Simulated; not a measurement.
# Er2S2, PBE: a self-consistent calculation at fixed positions

Program: an electronic-structure code (development build), plane waves with its own PAW datasets. The cell is a known structure type with other elements put in, then strained and with its atoms displaced. It was generated, and needn't be a real material.

## Input

Lengths are in Å, energies in eV and positions fractional. Keys for the starting density, mixing and convergence are left out.

```yaml
crystal:
  lattice:
    - [2.647187, 2.784517, -0.018881]
    - [2.698736, -2.833653, 0.031549]
    - [0.020812, 0.19705, -22.248611]
  atoms:
    - { symbol: Er, position: [0.022362, 0.001232, 0.824078] }
    - { symbol: Er, position: [0.041098, 0.010363, 0.171358] }
    - { symbol: S, position: [0.524027, 0.479307, 0.796148] }
    - { symbol: S, position: [0.534896, 0.460196, 0.202166] }
kpoints:
  mp_grid: { grid: [5, 5, 1], shift: [0.0, 0.5, 0.5] }
magnetization:
  spin_polarized: false
scf:
  occupations: { method: fermi_dirac }
  lower_state_search: "off"
hamiltonian:
  pseudopotentials: { kind: paw }
  xc: pbe
basis:
  ecutwfc: 420
```

## Result

- Free energy: -25982.0956 eV per cell, -6495.5239 eV per atom (its zero depends on the PAW datasets)
- Energy extrapolated to zero smearing: -25981.5062 eV per cell
- Valence electrons: 56
- k-points at the start of the run: 13
- Spin: not polarised

Electrons near each atom are the smooth valence density's integral over a sphere (radii in Å: Er 1.40, S 1.32). The spheres may overlap, only waves up to 11 Å⁻¹ are summed, and the values aren't ionic charges.

| Atom | Electrons |
|---|---|
| Er 1 | 19.96 |
| Er 2 | 19.97 |
| S 3 | 5.34 |
| S 4 | 5.34 |

Long-wave Fourier components of the smooth valence density, as its integral over the cell times exp(-iG·r), in electrons:

| h k l | d, Å | Re | Im |
|---|---|---|---|
| 0 0 1 | 22.246 | 23.5 | 0.30 |
| 0 0 2 | 11.123 | -33.8 | -0.79 |
| 0 0 3 | 7.415 | -48.2 | -1.84 |
| 0 0 4 | 5.561 | -9.19 | -0.67 |
| 0 0 5 | 4.449 | 32.6 | 1.95 |
| 0 1 0 | 3.908 | 25.6 | -2.73 |
| 0 1 -1 | 3.858 | 14.3 | -1.16 |
| 0 1 1 | 3.841 | 11.7 | -0.87 |
| 1 0 0 | 3.837 | 24.8 | -5.13 |
| 1 0 1 | 3.788 | 11.2 | -2.12 |
| 1 0 -1 | 3.774 | 14.0 | -3.10 |
| 0 0 6 | 3.708 | 33.5 | 2.81 |
| 0 1 -2 | 3.703 | -11.7 | 2.33 |
| 0 1 2 | 3.672 | -13.8 | 1.33 |

This state isn't known to be the ground state.
